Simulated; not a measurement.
# As4S8Na4, RPBE: a self-consistent calculation at fixed positions

Program: an electronic-structure code (development build), plane waves with its own PAW datasets. The cell is strained, with displaced atoms. It was generated, and needn't be a real material.

## Input

Lengths are in Å, energies in eV and positions fractional. Keys for the starting density, mixing and convergence are left out.

```yaml
crystal:
  lattice:
    - [5.782303, -0.039679, 0.047217]
    - [-0.076457, 11.271523, 0.053728]
    - [-0.238434, 0.028457, 5.594561]
  atoms:
    - { symbol: As, position: [0.443276, 0.151481, 0.769668] }
    - { symbol: As, position: [0.511626, 0.622956, 0.71812] }
    - { symbol: As, position: [0.529707, 0.867966, 0.223754] }
    - { symbol: As, position: [0.445971, 0.345563, 0.286681] }
    - { symbol: S, position: [0.540471, 0.169586, 0.358591] }
    - { symbol: S, position: [0.482073, 0.63841, 0.141954] }
    - { symbol: S, position: [0.512634, 0.834353, 0.607977] }
    - { symbol: S, position: [0.510676, 0.328991, 0.873304] }
    - { symbol: Na, position: [0.985016, 0.137003, 0.265741] }
    - { symbol: Na, position: [0.989502, 0.624061, 0.223344] }
    - { symbol: Na, position: [0.030166, 0.881768, 0.730957] }
    - { symbol: Na, position: [0.003121, 0.384469, 0.768288] }
    - { symbol: S, position: [0.117518, 0.376372, 0.279133] }
    - { symbol: S, position: [0.920912, 0.878329, 0.230273] }
    - { symbol: S, position: [0.919446, 0.620336, 0.703598] }
    - { symbol: S, position: [0.108095, 0.131717, 0.813935] }
kpoints:
  mp_grid: { grid: [3, 2, 3], shift: [0.0, 0.0, 0.5] }
magnetization:
  spin_polarized: false
scf:
  occupations: { method: fermi_dirac }
  lower_state_search: "off"
hamiltonian:
  pseudopotentials: { kind: paw }
  xc: rpbe
basis:
  ecutwfc: 420
```

## Result

- Free energy: -32655.3617 eV per cell, -2040.9601 eV per atom (its zero depends on the PAW datasets)
- Energy extrapolated to zero smearing: -32655.3598 eV per cell
- Valence electrons: 144
- k-points at the start of the run: 10
- Spin: not polarised

Electrons near each atom are the smooth valence density's integral over a sphere (radii in Å: As 1.40, S 1.32, Na 1.40). The spheres may overlap, only waves up to 11 Å⁻¹ are summed, and the values aren't ionic charges.

| Atom | Electrons |
|---|---|
| As 1 | 14.62 |
| As 2 | 13.80 |
| As 3 | 13.99 |
| As 4 | 14.73 |
| S 5 | 5.54 |
| S 6 | 5.22 |
| S 7 | 5.40 |
| S 8 | 5.53 |
| Na 9 | 8.30 |
| Na 10 | 8.27 |
| Na 11 | 8.23 |
| Na 12 | 8.27 |
| S 13 | 5.73 |
| S 14 | 5.34 |
| S 15 | 5.30 |
| S 16 | 5.67 |

Long-wave Fourier components of the smooth valence density, as the integral over the cell of the density times exp(-iG·r), in electrons:

| h k l | d, Å | Re | Im |
|---|---|---|---|
| 0 1 0 | 11.270 | -1.99 | -4.34 |
| 1 0 0 | 5.779 | -21.6 | -6.13 |
| 0 2 0 | 5.635 | -17.3 | -0.77 |
| 0 0 1 | 5.596 | -1.45 | -1.26 |
| 1 -1 0 | 5.170 | 14.9 | -1.28 |
| 1 1 0 | 5.115 | -13.9 | 3.29 |
| 0 1 1 | 5.032 | -0.10 | -3.82 |
| 0 1 -1 | 4.993 | -0.44 | 1.34 |
| 1 0 -1 | 4.091 | -1.57 | -1.36 |
| 1 -2 0 | 4.061 | 14.0 | 1.47 |
| 1 2 0 | 4.008 | 16.5 | 2.31 |
| 0 2 1 | 3.990 | 21.3 | 1.72 |
| 1 0 1 | 3.953 | 6.32 | -0.74 |
| 0 2 -1 | 3.952 | -18.9 | -4.80 |

This state isn't known to be the ground state.
